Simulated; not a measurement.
# In4Pt4Ce4, PBE: a self-consistent calculation at fixed positions

Program: an electronic-structure code (development build), plane waves with its own PAW datasets. The cell is a known structure type with other elements put in, at an estimated volume. It was generated, and needn't be a real material.

## Input

Lengths are in Å, energies in eV and positions fractional. Keys for the starting density, mixing and convergence are left out.

```yaml
crystal:
  lattice:
    - [7.655633, 0.0, 0.0]
    - [0.0, 4.750636, 0.0]
    - [0.0, 0.0, 8.266596]
  atoms:
    - { symbol: In, position: [0.1452, 0.25, 0.0688] }
    - { symbol: In, position: [0.3548, 0.75, 0.5688] }
    - { symbol: In, position: [0.6452, 0.25, 0.4312] }
    - { symbol: In, position: [0.8548, 0.75, 0.9312] }
    - { symbol: Pt, position: [0.2848, 0.25, 0.3889] }
    - { symbol: Pt, position: [0.2152, 0.75, 0.8889] }
    - { symbol: Pt, position: [0.7848, 0.25, 0.1111] }
    - { symbol: Pt, position: [0.7152, 0.75, 0.6111] }
    - { symbol: Ce, position: [0.0287, 0.25, 0.6819] }
    - { symbol: Ce, position: [0.4713, 0.75, 0.1819] }
    - { symbol: Ce, position: [0.5287, 0.25, 0.8181] }
    - { symbol: Ce, position: [0.9713, 0.75, 0.3181] }
kpoints:
  mp_grid: { grid: [3, 4, 2], shift: [0.0, 0.0, 0.5] }
magnetization:
  spin_polarized: false
scf:
  occupations: { method: fermi_dirac }
  lower_state_search: "off"
hamiltonian:
  pseudopotentials: { kind: paw }
  xc: pbe
basis:
  ecutwfc: 420
```

## Result

- Free energy: -98795.6413 eV per cell, -8232.9701 eV per atom (its zero depends on the PAW datasets)
- Energy extrapolated to zero smearing: -98795.0884 eV per cell
- Valence electrons: 172
- k-points at the start of the run: 6
- Spin: not polarised

Electrons near each atom are the smooth valence density's integral over a sphere (radii in Å: In 1.40, Pt 1.40, Ce 1.40). The spheres may overlap, only waves up to 11 Å⁻¹ are summed, and the values aren't ionic charges.

| Atom | Electrons |
|---|---|
| In 1 | 11.55 |
| In 2 | 11.55 |
| In 3 | 11.55 |
| In 4 | 11.55 |
| Pt 5 | 16.92 |
| Pt 6 | 16.92 |
| Pt 7 | 16.92 |
| Pt 8 | 16.92 |
| Ce 9 | 9.25 |
| Ce 10 | 9.25 |
| Ce 11 | 9.25 |
| Ce 12 | 9.25 |

Long-wave Fourier components of the smooth valence density, as its integral over the cell times exp(-iG·r), in electrons:

| h k l | d, Å | Re | Im |
|---|---|---|---|
| 1 0 1 | 5.617 | 20.1 | 0.00 |
| 1 0 -1 | 5.617 | 20.1 | 0.00 |
| 0 0 2 | 4.133 | 16.0 | 0.00 |
| 0 1 1 | 4.119 | -26.0 | 0.00 |
| 0 1 -1 | 4.119 | 26.0 | 0.00 |
| 2 0 0 | 3.828 | -32.9 | 0.00 |
| 1 0 2 | 3.637 | 24.5 | 0.00 |
| 1 0 -2 | 3.637 | -24.5 | 0.00 |
| 1 1 1 | 3.627 | 14.5 | 0.00 |
| 1 1 -1 | 3.627 | 14.5 | 0.00 |
| 1 -1 1 | 3.627 | -14.5 | 0.00 |
| 1 -1 -1 | 3.627 | -14.5 | 0.00 |
| 2 0 1 | 3.474 | 6.89 | 0.00 |
| 2 0 -1 | 3.474 | -6.89 | 0.00 |

This state isn't known to be the ground state.
